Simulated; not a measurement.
# P4W2, r2SCAN: a self-consistent calculation at fixed positions

Program: an electronic-structure code (development build), plane waves with its own PAW datasets. The cell is strained, with displaced atoms. It was generated, and needn't be a real material.

## Input

Lengths are in Å, energies in eV and positions fractional. Keys for the starting density, mixing and convergence are left out.

```yaml
crystal:
  lattice:
    - [0.011554, 3.175459, 0.013458]
    - [4.19933, -1.572229, 0.013022]
    - [-0.606903, 1.557942, -6.497357]
  atoms:
    - { symbol: P, position: [0.12672, 0.254192, 0.967052] }
    - { symbol: P, position: [0.851588, 0.731726, 0.025207] }
    - { symbol: P, position: [0.62865, 0.817804, 0.609893] }
    - { symbol: P, position: [0.413182, 0.195353, 0.391077] }
    - { symbol: W, position: [0.851322, 0.389812, 0.709431] }
    - { symbol: W, position: [0.161685, 0.624337, 0.289589] }
kpoints:
  mp_grid: { grid: [6, 4, 3], shift: [0.5, 0.0, 0.5] }
magnetization:
  spin_polarized: false
scf:
  occupations: { method: fermi_dirac, width: 0.0613 }
  lower_state_search: "off"
hamiltonian:
  pseudopotentials: { kind: paw }
  xc: r2scan
basis:
  ecutwfc: 500
```

## Result

- Free energy: -23833.2460 eV per cell, -3972.2077 eV per atom (its zero depends on the PAW datasets)
- Energy extrapolated to zero smearing: -23833.2368 eV per cell
- Valence electrons: 48
- k-points at the start of the run: 36
- Spin: not polarised

Electrons near each atom are the smooth valence density's integral over a sphere (radii in Å: P 1.39, W 1.40). The spheres may overlap, only waves up to 11 Å⁻¹ are summed, and the values aren't ionic charges.

| Atom | Electrons |
|---|---|
| P 1 | 5.08 |
| P 2 | 5.15 |
| P 3 | 4.90 |
| P 4 | 4.89 |
| W 5 | 12.90 |
| W 6 | 12.83 |

Long-wave Fourier components of the smooth valence density, as its integral over the cell times exp(-iG·r), in electrons:

| h k l | d, Å | Re | Im |
|---|---|---|---|
| 0 0 1 | 6.501 | -4.31 | 0.19 |
| 0 1 0 | 4.185 | -12.8 | 0.55 |
| 0 1 -1 | 3.688 | -8.17 | 0.33 |
| 0 1 1 | 3.371 | 10.5 | -0.37 |
| 0 0 2 | 3.251 | -9.54 | 0.10 |
| 1 0 0 | 2.928 | 7.70 | 0.17 |
| 1 -1 1 | 2.905 | 5.88 | 0.38 |
| 1 0 1 | 2.874 | -10.1 | 0.64 |
| 1 -1 0 | 2.872 | -10.5 | -0.09 |
| 0 1 -2 | 2.699 | 9.09 | -0.53 |
| 1 0 -1 | 2.503 | 11.0 | -0.58 |
| 1 -1 2 | 2.477 | 11.4 | -0.06 |
| 0 1 2 | 2.453 | 6.26 | -0.18 |
| 1 -1 -1 | 2.416 | 2.36 | -0.04 |

This state isn't known to be the ground state.
